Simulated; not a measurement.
# Hg2Cl8PdRb2, a composed functional +U: a self-consistent calculation at fixed positions

Program: an electronic-structure code (development build), plane waves with its own PAW datasets. The cell is disordered. It was generated, and needn't be a real material.

## Input

Lengths are in Å, energies in eV and positions fractional. Keys for the starting density, mixing and convergence are left out.

```yaml
crystal:
  lattice:
    - [7.429054, 0.355237, 0.105913]
    - [-1.20353, 7.267458, -2.108252]
    - [0.705567, 1.092204, 7.189861]
  atoms:
    - { symbol: Hg, position: [0.013567, 0.039166, 0.429109] }
    - { symbol: Hg, position: [0.175806, 0.256295, 0.109905] }
    - { symbol: Cl, position: [0.778351, 0.813459, 0.182119] }
    - { symbol: Cl, position: [0.328721, 0.356169, 0.522865] }
    - { symbol: Cl, position: [0.091679, 0.685204, 0.027435] }
    - { symbol: Cl, position: [0.338491, 0.607849, 0.239442] }
    - { symbol: Cl, position: [0.066271, 0.580146, 0.516093] }
    - { symbol: Cl, position: [0.360862, 0.956011, 0.228974] }
    - { symbol: Pd, position: [0.843367, 0.827976, 0.773866] }
    - { symbol: Rb, position: [0.360853, 0.935979, 0.714094] }
    - { symbol: Rb, position: [0.680766, 0.318249, 0.14796] }
    - { symbol: Cl, position: [0.742704, 0.237099, 0.655741] }
    - { symbol: Cl, position: [0.049564, 0.3806, 0.795597] }
kpoints:
  mp_grid: { grid: [3, 3, 3], shift: [0.0, 0.5, 0.5] }
magnetization:
  spin_polarized: false
scf:
  occupations: { method: gaussian, width: 0.0769 }
  lower_state_search: "off"
hamiltonian:
  pseudopotentials: { kind: paw }
  xc: { exchange: r2scan, correlation: pbesol }
  hubbard:
    projectors: all-electron-ortho-atomic
    sites: [{ species: Pd, l: d, u_eff: 2.43 }]
basis:
  ecutwfc: 500
```

## Result

- Free energy: -49941.7116 eV per cell, -3841.6701 eV per atom (its zero depends on the PAW datasets)
- Energy extrapolated to zero smearing: -49941.6911 eV per cell
- Valence electrons: 132
- k-points at the start of the run: 14
- Spin: not polarised

Electrons near each atom are the smooth valence density's integral over a sphere (radii in Å: Hg 1.40, Cl 1.28, Pd 1.40, Rb 1.40). The spheres may overlap, only waves up to 11 Å⁻¹ are summed, and the values aren't ionic charges.

| Atom | Electrons |
|---|---|
| Hg 1 | 18.28 |
| Hg 2 | 18.39 |
| Cl 3 | 6.09 |
| Cl 4 | 6.11 |
| Cl 5 | 6.05 |
| Cl 6 | 6.07 |
| Cl 7 | 6.07 |
| Cl 8 | 6.12 |
| Pd 9 | 16.90 |
| Rb 10 | 7.44 |
| Rb 11 | 7.44 |
| Cl 12 | 6.12 |
| Cl 13 | 6.06 |

Eigenvalues of the Hubbard occupation matrices (for one spin):

- Pd 9 4d: 0.89 0.92 0.99 0.99 1.00

Long-wave Fourier components of the smooth valence density, as its integral over the cell times exp(-iG·r), in electrons:

| h k l | d, Å | Re | Im |
|---|---|---|---|
| 0 1 0 | 7.544 | 16.2 | -7.18 |
| 1 0 0 | 7.349 | 34.9 | -14.0 |
| 0 0 1 | 7.192 | -1.38 | -8.24 |
| 0 1 -1 | 5.588 | 2.84 | -1.39 |
| 1 -1 0 | 5.550 | 23.8 | 7.35 |
| 1 0 1 | 5.426 | -25.0 | 2.83 |
| 1 1 0 | 5.019 | -7.86 | 8.20 |
| 1 0 -1 | 4.895 | 14.5 | -6.13 |
| 0 1 1 | 4.892 | -24.4 | 1.49 |
| 1 -1 1 | 4.820 | 1.69 | -9.49 |
| 1 1 -1 | 4.151 | -8.49 | 8.33 |
| 1 1 1 | 4.082 | -33.1 | -11.0 |
| 1 -1 -1 | 4.063 | -7.17 | 8.12 |
| 0 2 0 | 3.772 | -13.3 | 15.5 |

This state isn't known to be the ground state.
